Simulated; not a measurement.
# O3PbTi, a composed functional: a self-consistent calculation at fixed positions

Program: an electronic-structure code (development build), plane waves with its own PAW datasets. The cell matches entry 1521255 of the Crystallography Open Database, at 1.000 times its volume per atom.

## Input

Lengths are in Å, energies in eV and positions fractional. Keys for the starting density, mixing and convergence are left out.

```yaml
crystal:
  lattice:
    - [3.9039, 0.0, 0.0]
    - [0.0, 3.9039, 0.0]
    - [0.0, 0.0, 4.1348]
  atoms:
    - { symbol: O, position: [0.5, 0.0, 0.613] }
    - { symbol: O, position: [0.0, 0.5, 0.613] }
    - { symbol: O, position: [0.5, 0.5, 0.1339] }
    - { symbol: Pb, position: [0.0, 0.0, 0.0] }
    - { symbol: Ti, position: [0.5, 0.5, 0.5281], spin: 1.0 }
kpoints:
  mp_grid: { grid: [3, 3, 3], shift: [0, 0, 0] }
magnetization:
  spin_polarized: true
scf:
  occupations: { method: cold, width: 0.2931 }
hamiltonian:
  pseudopotentials: { kind: paw }
  xc: { exchange: pbe, correlation: pbe, exx: { coeff: 0.175 } }
basis:
  ecutwfc: 420
```

## Result

The hybrid ran on the mesh above. Its free energy and density were then corrected to a 5×5×4 mesh, by adding the change that a PBE run showed between the two meshes.

- Free energy: -16112.1339 eV per cell, -3222.4268 eV per atom (its zero depends on the PAW datasets)
- Valence electrons: 44
- k-points at the start of the run: 6
- Spin: collinear, with every site's spin moment under 0.01 μB

Electrons near each atom are the smooth valence density's integral over a sphere (radii in Å: O 0.95, Pb 1.40, Ti 1.40). The spheres may overlap, only waves up to 11 Å⁻¹ are summed, and the values aren't ionic charges.

| Atom | Electrons |
|---|---|
| O 1 | 5.74 |
| O 2 | 5.74 |
| O 3 | 5.83 |
| Pb 4 | 11.81 |
| Ti 5 | 12.48 |

Long-wave Fourier components of the smooth valence density, as its integral over the cell times exp(-iG·r), in electrons:

| h k l | d, Å | Re | Im |
|---|---|---|---|
| 0 0 1 | 4.135 | -3.51 | 4.42 |
| 0 1 0 | 3.904 | -4.32 | 0.00 |
| 1 0 0 | 3.904 | -4.32 | 0.00 |
| 0 1 1 | 2.839 | 10.9 | 2.03 |
| 0 1 -1 | 2.839 | 10.9 | -2.03 |
| 1 0 1 | 2.839 | 10.9 | 2.03 |
| 1 0 -1 | 2.839 | 10.9 | -2.03 |
| 1 1 0 | 2.760 | 9.20 | 0.00 |
| 1 -1 0 | 2.760 | 9.20 | 0.00 |
| 1 1 1 | 2.296 | 7.74 | -6.50 |
| 1 1 -1 | 2.296 | 7.74 | 6.50 |
| 1 -1 1 | 2.296 | 7.74 | -6.50 |
| 1 -1 -1 | 2.296 | 7.74 | 6.50 |
| 0 0 2 | 2.067 | 9.74 | -11.2 |

This state isn't known to be the ground state.
